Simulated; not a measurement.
# Cr8Zr4, a composed functional +U: a self-consistent calculation at fixed positions

Program: an electronic-structure code (development build), plane waves with its own PAW datasets. The cell is strained, with displaced atoms. It was generated, and needn't be a real material.

## Input

Lengths are in Å, energies in eV and positions fractional. Keys for the starting density, mixing and convergence are left out.

```yaml
crystal:
  lattice:
    - [2.624978, 4.553957, -0.029011]
    - [-2.525034, 4.496255, -0.0518]
    - [0.036953, -0.075655, 8.424254]
  atoms:
    - { symbol: Cr, position: [0.821814, 0.82582, 0.250302] }
    - { symbol: Cr, position: [0.176796, 0.65897, 0.75821] }
    - { symbol: Cr, position: [0.350547, 0.838476, 0.250132] }
    - { symbol: Cr, position: [0.170247, 0.177688, 0.756401] }
    - { symbol: Cr, position: [0.834994, 0.347648, 0.251186] }
    - { symbol: Cr, position: [0.661663, 0.154477, 0.748167] }
    - { symbol: Zr, position: [0.331885, 0.322901, 0.057988] }
    - { symbol: Zr, position: [0.65287, 0.682245, 0.562179] }
    - { symbol: Zr, position: [0.324774, 0.344194, 0.44011] }
    - { symbol: Zr, position: [0.665539, 0.6557, 0.942553] }
    - { symbol: Cr, position: [0.993414, 0.015448, 0.002303] }
    - { symbol: Cr, position: [0.987898, 0.996732, 0.490628] }
kpoints:
  mp_grid: { grid: [4, 4, 2], shift: [0.5, 0.0, 0.0] }
magnetization:
  spin_polarized: false
scf:
  occupations: { method: fermi_dirac }
  lower_state_search: "off"
hamiltonian:
  pseudopotentials: { kind: paw }
  xc: { exchange: r2scan, correlation: pbe }
  hubbard:
    projectors: all-electron-ortho-atomic
    sites: [{ species: Cr, l: d, u_eff: 1.37 }]
basis:
  ecutwfc: 500
```

## Result

- Free energy: -43818.6724 eV per cell, -3651.5560 eV per atom (its zero depends on the PAW datasets)
- Energy extrapolated to zero smearing: -43818.5188 eV per cell
- Valence electrons: 160
- k-points at the start of the run: 16
- Spin: not polarised

Electrons near each atom are the smooth valence density's integral over a sphere (radii in Å: Cr 1.40, Zr 1.40). The spheres may overlap, only waves up to 11 Å⁻¹ are summed, and the values aren't ionic charges.

| Atom | Electrons |
|---|---|
| Cr 1 | 13.57 |
| Cr 2 | 13.50 |
| Cr 3 | 13.54 |
| Cr 4 | 13.50 |
| Cr 5 | 13.58 |
| Cr 6 | 13.51 |
| Zr 7 | 10.00 |
| Zr 8 | 9.98 |
| Zr 9 | 9.98 |
| Zr 10 | 10.01 |
| Cr 11 | 13.50 |
| Cr 12 | 13.45 |

Eigenvalues of the Hubbard occupation matrices (for one spin):

- Cr 1 3d: 0.46 0.49 0.49 0.56 0.59
- Cr 2 3d: 0.44 0.46 0.49 0.59 0.61
- Cr 3 3d: 0.47 0.48 0.51 0.55 0.58
- Cr 4 3d: 0.46 0.48 0.50 0.56 0.58
- Cr 5 3d: 0.44 0.46 0.52 0.57 0.60
- Cr 6 3d: 0.46 0.49 0.51 0.55 0.58
- Cr 11 3d: 0.43 0.44 0.47 0.62 0.63
- Cr 12 3d: 0.43 0.45 0.48 0.61 0.62

Long-wave Fourier components of the smooth valence density, as the integral over the cell of the density times exp(-iG·r), in electrons:

| h k l | d, Å | Re | Im |
|---|---|---|---|
| 0 0 1 | 8.423 | 1.12 | -0.89 |
| 1 1 0 | 4.524 | 12.1 | -1.03 |
| 1 0 0 | 4.519 | 14.5 | 1.03 |
| 0 1 0 | 4.433 | 16.3 | -0.34 |
| 0 0 2 | 4.212 | -21.2 | 2.84 |
| 1 1 -1 | 4.016 | 12.1 | -3.48 |
| 1 0 -1 | 3.983 | -10.3 | -0.18 |
| 1 0 1 | 3.980 | 11.6 | -1.75 |
| 1 1 1 | 3.956 | -12.1 | -1.13 |
| 0 1 -1 | 3.950 | -10.5 | -1.93 |
| 0 1 1 | 3.896 | 9.53 | -2.26 |
| 1 1 -2 | 3.111 | 5.51 | -0.56 |
| 1 0 -2 | 3.082 | 1.12 | -2.07 |
| 1 0 2 | 3.079 | 4.63 | 2.70 |

This state isn't known to be the ground state. Spin polarisation was switched off, and a magnetic state may lie much lower.
